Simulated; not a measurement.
# O12Ti4Ru4, r2SCAN: a self-consistent calculation at fixed positions

Program: an electronic-structure code (development build), plane waves with its own PAW datasets. The cell is a slab in vacuum. It was generated, and needn't be a real material.

## Input

Lengths are in Å, energies in eV and positions fractional. Keys for the starting density, mixing and convergence are left out.

```yaml
crystal:
  lattice:
    - [8.989485, 0.0, 0.0]
    - [-1.4924, -5.306215, 0.0]
    - [0.0, 0.0, 20.8405449]
  atoms:
    - { symbol: O, position: [0.062588, 0.635225, 0.45641435] }
    - { symbol: O, position: [0.503325, 0.353984, 0.56383581] }
    - { symbol: O, position: [0.341333, 0.559546, 0.46215175] }
    - { symbol: O, position: [0.785749, 0.344378, 0.56962314] }
    - { symbol: O, position: [0.685791, 0.610473, 0.45242271] }
    - { symbol: O, position: [0.134881, 0.361144, 0.55614786] }
    - { symbol: O, position: [0.592436, 0.077942, 0.4760713] }
    - { symbol: O, position: [0.04231, 0.853538, 0.59028372] }
    - { symbol: O, position: [0.284705, 0.092822, 0.46731626] }
    - { symbol: O, position: [0.74176, 0.860853, 0.57857112] }
    - { symbol: O, position: [0.95413, 0.084807, 0.48947804] }
    - { symbol: O, position: [0.410062, 0.848677, 0.59214118] }
    - { symbol: Ti, position: [0.147494, 0.296095, 0.46172779], spin: 1.0 }
    - { symbol: Ti, position: [0.59644, 0.079463, 0.56903163], spin: 1.0 }
    - { symbol: Ti, position: [0.498351, 0.391973, 0.4792548], spin: 1.0 }
    - { symbol: Ti, position: [0.943093, 0.149907, 0.58248745], spin: 1.0 }
    - { symbol: Ru, position: [0.75407, 0.997621, 0.42270668], spin: 2.0 }
    - { symbol: Ru, position: [0.232604, 0.779481, 0.52921676], spin: 2.0 }
    - { symbol: Ru, position: [0.427178, 0.926122, 0.40785882], spin: 2.0 }
    - { symbol: Ru, position: [0.855767, 0.683362, 0.50748401], spin: 2.0 }
kpoints:
  mp_grid: { grid: [2, 4, 1], shift: [0.0, 0.5, 0.0] }
magnetization:
  spin_polarized: true
scf:
  occupations: { method: fermi_dirac }
hamiltonian:
  pseudopotentials: { kind: paw }
  xc: r2scan
efield:
  axis: 3
  dipole_correction: true
basis:
  ecutwfc: 500
```

## Result

- Free energy: -40400.4887 eV per cell, -2020.0244 eV per atom (its zero depends on the PAW datasets)
- Energy extrapolated to zero smearing: -40400.3750 eV per cell
- Valence electrons: 184
- k-points at the start of the run: 4
- Spin: collinear
- Total spin moment of the cell: about 8.3 μB

Electrons near each atom are the smooth valence density's integral over a sphere (radii in Å: O 0.95, Ti 1.40, Ru 1.40). The spheres may overlap, only waves up to 11 Å⁻¹ are summed, and the values aren't ionic charges. The spin moments are the program's own, from other spheres that don't overlap.

| Atom | Electrons | Spin moment, μB |
|---|---|---|
| O 1 | 5.57 | 0.08 |
| O 2 | 5.72 | 0.00 |
| O 3 | 5.78 | 0.06 |
| O 4 | 5.71 | 0.01 |
| O 5 | 5.80 | 0.16 |
| O 6 | 5.68 | 0.01 |
| O 7 | 5.81 | 0.13 |
| O 8 | 5.53 | 0.04 |
| O 9 | 5.76 | 0.06 |
| O 10 | 5.66 | 0.01 |
| O 11 | 5.76 | 0.06 |
| O 12 | 5.64 | 0.14 |
| Ti 13 | 11.63 | -0.05 |
| Ti 14 | 11.89 | 0.04 |
| Ti 15 | 11.97 | 0.01 |
| Ti 16 | 11.42 | -0.03 |
| Ru 17 | 14.88 | 1.83 |
| Ru 18 | 14.86 | 0.76 |
| Ru 19 | 14.86 | 1.80 |
| Ru 20 | 15.07 | 0.70 |

Long-wave Fourier components of the smooth valence density, as its integral over the cell times exp(-iG·r), in electrons:

| h k l | d, Å | Re | Im |
|---|---|---|---|
| 0 0 1 | 20.840 | -169 | 3.13 |
| 0 0 2 | 10.420 | 130 | -5.04 |
| 1 0 0 | 8.654 | -6.39 | 6.36 |
| 1 0 1 | 7.992 | 1.80 | 4.24 |
| 1 0 -1 | 7.992 | 7.53 | -14.1 |
| 0 0 3 | 6.947 | -78.7 | 4.62 |
| 1 0 2 | 6.657 | 4.79 | -14.0 |
| 1 0 -2 | 6.657 | -5.28 | 16.1 |
| 1 0 3 | 5.417 | -11.1 | 20.0 |
| 1 0 -3 | 5.417 | 1.04 | -11.8 |
| 0 1 0 | 5.306 | 27.2 | 4.87 |
| 0 0 4 | 5.210 | 28.1 | -1.26 |
| 1 -1 0 | 5.193 | -11.6 | 9.13 |
| 0 1 1 | 5.142 | -19.0 | -5.74 |

This state isn't known to be the ground state.
